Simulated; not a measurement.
# Ge2Te2Zr2, a composed functional: a self-consistent calculation at fixed positions

Program: an electronic-structure code (development build), plane waves with its own PAW datasets. The cell is disordered. It was generated, and needn't be a real material.

## Input

Lengths are in Å, energies in eV and positions fractional. Keys for the starting density, mixing and convergence are left out.

```yaml
crystal:
  lattice:
    - [5.608643, 0.049609, -0.633587]
    - [-0.699523, 5.382726, 0.702225]
    - [-0.358106, 0.301347, 4.656574]
  atoms:
    - { symbol: Ge, position: [0.088803, 0.522627, 0.216809] }
    - { symbol: Ge, position: [0.264411, 0.84541, 0.541739] }
    - { symbol: Te, position: [0.207121, 0.259482, 0.748961] }
    - { symbol: Te, position: [0.475645, 0.279035, 0.298276] }
    - { symbol: Zr, position: [0.688839, 0.585224, 0.750146] }
    - { symbol: Zr, position: [0.846044, 0.018315, 0.140385] }
kpoints:
  mp_grid: { grid: [3, 4, 4], shift: [0.5, 0.0, 0.5] }
magnetization:
  spin_polarized: false
scf:
  occupations: { method: methfessel_paxton, width: 0.0144 }
  lower_state_search: "off"
hamiltonian:
  pseudopotentials: { kind: paw }
  xc: { exchange: { pbe: 0.71, rpbe: 0.29 }, correlation: vwn5 }
basis:
  ecutwfc: 420
```

## Result

- Free energy: -31207.7937 eV per cell, -5201.2990 eV per atom (its zero depends on the PAW datasets)
- Energy extrapolated to zero smearing: -31207.7937 eV per cell
- Valence electrons: 84
- k-points at the start of the run: 24
- Spin: not polarised

Electrons near each atom are the smooth valence density's integral over a sphere (radii in Å: Ge 1.40, Te 1.40, Zr 1.40). The spheres may overlap, only waves up to 11 Å⁻¹ are summed, and the values aren't ionic charges.

| Atom | Electrons |
|---|---|
| Ge 1 | 13.12 |
| Ge 2 | 13.08 |
| Te 3 | 14.40 |
| Te 4 | 14.44 |
| Zr 5 | 10.02 |
| Zr 6 | 10.00 |

Long-wave Fourier components of the smooth valence density, as its integral over the cell times exp(-iG·r), in electrons:

| h k l | d, Å | Re | Im |
|---|---|---|---|
| 1 0 0 | 5.518 | 1.54 | -17.1 |
| 0 1 0 | 5.335 | -7.14 | -10.6 |
| 0 0 1 | 4.522 | -7.15 | -5.85 |
| 1 -1 0 | 4.040 | 4.76 | -6.00 |
| 1 0 -1 | 3.821 | 4.78 | 15.8 |
| 0 1 1 | 3.805 | -7.60 | -4.27 |
| 1 1 0 | 3.659 | -6.51 | 6.98 |
| 1 -1 -1 | 3.494 | 6.46 | -4.12 |
| 1 0 1 | 3.244 | 11.7 | 10.8 |
| 0 1 -1 | 3.178 | 0.89 | -7.29 |
| 1 1 1 | 2.864 | 20.5 | 3.13 |
| 1 1 -1 | 2.825 | -32.7 | 10.6 |
| 2 0 0 | 2.759 | -9.89 | -7.14 |
| 1 -1 1 | 2.688 | 7.40 | 24.0 |

This state isn't known to be the ground state.
